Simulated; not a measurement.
# Se4Cs2Fe2, PBE +U: a self-consistent calculation at fixed positions

Program: an electronic-structure code (development build), plane waves with its own PAW datasets. The cell is a known structure type with other elements put in, at an estimated volume. It was generated, and needn't be a real material.

## Input

Lengths are in Å, energies in eV and positions fractional. Keys for the starting density, mixing and convergence are left out.

```yaml
crystal:
  lattice:
    - [0.0, 0.0, 5.634664]
    - [7.41239, 0.0, 0.0]
    - [3.706195, 6.196051, -2.817332]
  atoms:
    - { symbol: Se, position: [0.0, 0.244, 0.0] }
    - { symbol: Se, position: [0.0, 0.756, 0.0] }
    - { symbol: Cs, position: [0.329, 0.671, 0.658] }
    - { symbol: Cs, position: [0.671, 0.329, 0.342] }
    - { symbol: Fe, position: [0.242, 0.0, 0.0], spin: 4, spin_axis: [-0.74693, 0.5917, -0.30329] }
    - { symbol: Fe, position: [0.758, 0.0, 0.0], spin: 4, spin_axis: [0.88684, 0.39889, -0.23325] }
    - { symbol: Se, position: [0.651, 0.849, 0.302] }
    - { symbol: Se, position: [0.349, 0.151, 0.698] }
kpoints:
  mp_grid: { grid: [4, 3, 3], shift: [0.5, 0.0, 0.0] }
magnetization:
  noncollinear: true
  spin_orbit: false
scf:
  occupations: { method: fermi_dirac }
hamiltonian:
  pseudopotentials: { kind: paw }
  xc: pbe
  hubbard:
    projectors: all-electron-ortho-atomic
    sites: [{ species: Fe, l: d, u_eff: 1.27 }]
basis:
  ecutwfc: 420
```

## Result

- Free energy: -42183.3606 eV per cell, -5272.9201 eV per atom (its zero depends on the PAW datasets)
- Energy extrapolated to zero smearing: -42183.3565 eV per cell
- Valence electrons: 114
- k-points at the start of the run: 36
- Spin: spinor wavefunctions
- Total spin moment of the cell: about (0.0, 0.0, 0.0) μB

Electrons near each atom are the smooth valence density's integral over a sphere (radii in Å: Se 1.40, Cs 1.40, Fe 1.40). The spheres may overlap, only waves up to 11 Å⁻¹ are summed, and the values aren't ionic charges. The spin moments are the program's own, under a smooth weight round each atom that overlaps its neighbours', so an atom can show some of a neighbour's spin and they needn't add up to the total.

| Atom | Electrons | Spin moment (x, y, z), μB |
|---|---|---|
| Se 1 | 15.18 | 0.00, 0.00, 0.00 |
| Se 2 | 15.18 | 0.00, 0.00, 0.00 |
| Cs 3 | 6.70 | 0.00, 0.00, 0.00 |
| Cs 4 | 6.70 | 0.00, 0.00, 0.00 |
| Fe 5 | 15.79 | -2.93, 0.35, -0.13 |
| Fe 6 | 15.79 | 2.93, -0.35, 0.13 |
| Se 7 | 15.12 | 0.00, 0.00, 0.00 |
| Se 8 | 15.12 | 0.00, 0.00, 0.00 |

Eigenvalues of the Hubbard occupation matrices (spin and orbital together):

- Fe 5 3d: 0.21 0.24 0.39 0.42 0.44 0.94 0.97 0.97 0.98 0.99
- Fe 6 3d: 0.21 0.24 0.39 0.42 0.44 0.94 0.97 0.97 0.98 0.99

Long-wave Fourier components of the smooth valence density, as its integral over the cell times exp(-iG·r), in electrons:

| h k l | d, Å | Re | Im |
|---|---|---|---|
| 0 1 0 | 6.361 | 40.9 | 0.00 |
| 0 1 1 | 6.361 | 40.9 | 0.00 |
| 0 0 1 | 6.196 | 41.4 | 0.00 |
| 1 0 0 | 5.129 | 7.37 | 0.00 |
| 1 0 -1 | 5.129 | 7.37 | 0.00 |
| 1 1 0 | 4.486 | -13.8 | 0.00 |
| 1 -1 -1 | 4.486 | -13.8 | 0.00 |
| 0 2 1 | 3.706 | 33.4 | 0.00 |
| 1 1 1 | 3.634 | 5.50 | 0.00 |
| 1 1 -1 | 3.634 | 5.50 | 0.00 |
| 1 -1 0 | 3.634 | 5.50 | 0.00 |
| 1 -1 -2 | 3.634 | 5.50 | 0.00 |
| 0 1 2 | 3.608 | 10.6 | 0.00 |
| 0 1 -1 | 3.608 | 10.6 | 0.00 |

This state isn't known to be the ground state.
